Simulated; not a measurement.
# Ba3In2Cl2O5, PBE: a self-consistent calculation at fixed positions

Program: an electronic-structure code (development build), plane waves with its own PAW datasets. The cell is a slab in vacuum. It was generated, and needn't be a real material.

## Input

Lengths are in Å, energies in eV and positions fractional. Keys for the starting density, mixing and convergence are left out.

```yaml
crystal:
  lattice:
    - [4.19683, 0.0, 0.0]
    - [-0.045594, 4.135629, 0.0]
    - [0.0, 0.0, 20.951073]
  atoms:
    - { symbol: Ba, position: [0.994235, 0.01597, 0.528753] }
    - { symbol: Ba, position: [0.453691, 0.461077, 0.132758] }
    - { symbol: Ba, position: [0.946819, 0.004637, 0.350134] }
    - { symbol: In, position: [0.450345, 0.516832, 0.43968] }
    - { symbol: In, position: [0.962558, 0.918091, 0.044381] }
    - { symbol: Cl, position: [0.381159, 0.492883, 0.293435] }
    - { symbol: Cl, position: [0.980694, 0.959897, 0.203739] }
    - { symbol: O, position: [0.968572, 0.424503, 0.428256] }
    - { symbol: O, position: [0.475755, 0.996096, 0.429652] }
    - { symbol: O, position: [0.468493, 0.930088, 0.064106] }
    - { symbol: O, position: [0.923755, 0.470335, 0.061242] }
    - { symbol: O, position: [0.506474, 0.511466, 0.526288] }
kpoints:
  mp_grid: { grid: [4, 4, 1], shift: [0.5, 0.5, 0.0] }
magnetization:
  spin_polarized: false
scf:
  occupations: { method: fermi_dirac }
  lower_state_search: "off"
hamiltonian:
  pseudopotentials: { kind: paw }
  xc: pbe
basis:
  ecutwfc: 420
```

## Result

- Free energy: -34050.0982 eV per cell, -2837.5082 eV per atom (its zero depends on the PAW datasets)
- Energy extrapolated to zero smearing: -34050.0830 eV per cell
- Valence electrons: 100
- k-points at the start of the run: 8
- Spin: not polarised

Electrons near each atom are the smooth valence density's integral over a sphere (radii in Å: Ba 1.40, In 1.40, Cl 1.28, O 0.95). The spheres may overlap, only waves up to 11 Å⁻¹ are summed, and the values aren't ionic charges.

| Atom | Electrons |
|---|---|
| Ba 1 | 7.35 |
| Ba 2 | 7.49 |
| Ba 3 | 7.49 |
| In 4 | 12.27 |
| In 5 | 11.71 |
| Cl 6 | 6.27 |
| Cl 7 | 6.23 |
| O 8 | 5.71 |
| O 9 | 5.72 |
| O 10 | 5.66 |
| O 11 | 5.71 |
| O 12 | 5.71 |

Long-wave Fourier components of the smooth valence density, as its integral over the cell times exp(-iG·r), in electrons:

| h k l | d, Å | Re | Im |
|---|---|---|---|
| 0 0 1 | 20.951 | -13.9 | -43.8 |
| 0 0 2 | 10.476 | 34.2 | -2.89 |
| 0 0 3 | 6.984 | -6.50 | -33.0 |
| 0 0 4 | 5.238 | 5.17 | -9.64 |
| 1 0 0 | 4.197 | 0.70 | -1.27 |
| 0 0 5 | 4.190 | -2.65 | -19.4 |
| 0 1 0 | 4.136 | -1.19 | 3.88 |
| 1 0 1 | 4.115 | 10.1 | 3.95 |
| 1 0 -1 | 4.115 | 14.7 | 4.83 |
| 0 1 1 | 4.057 | 12.4 | 7.12 |
| 0 1 -1 | 4.057 | 10.3 | 5.62 |
| 1 0 2 | 3.896 | 1.34 | -1.76 |
| 1 0 -2 | 3.896 | -4.29 | 8.10 |
| 0 1 2 | 3.847 | 2.84 | -1.84 |

This state isn't known to be the ground state.
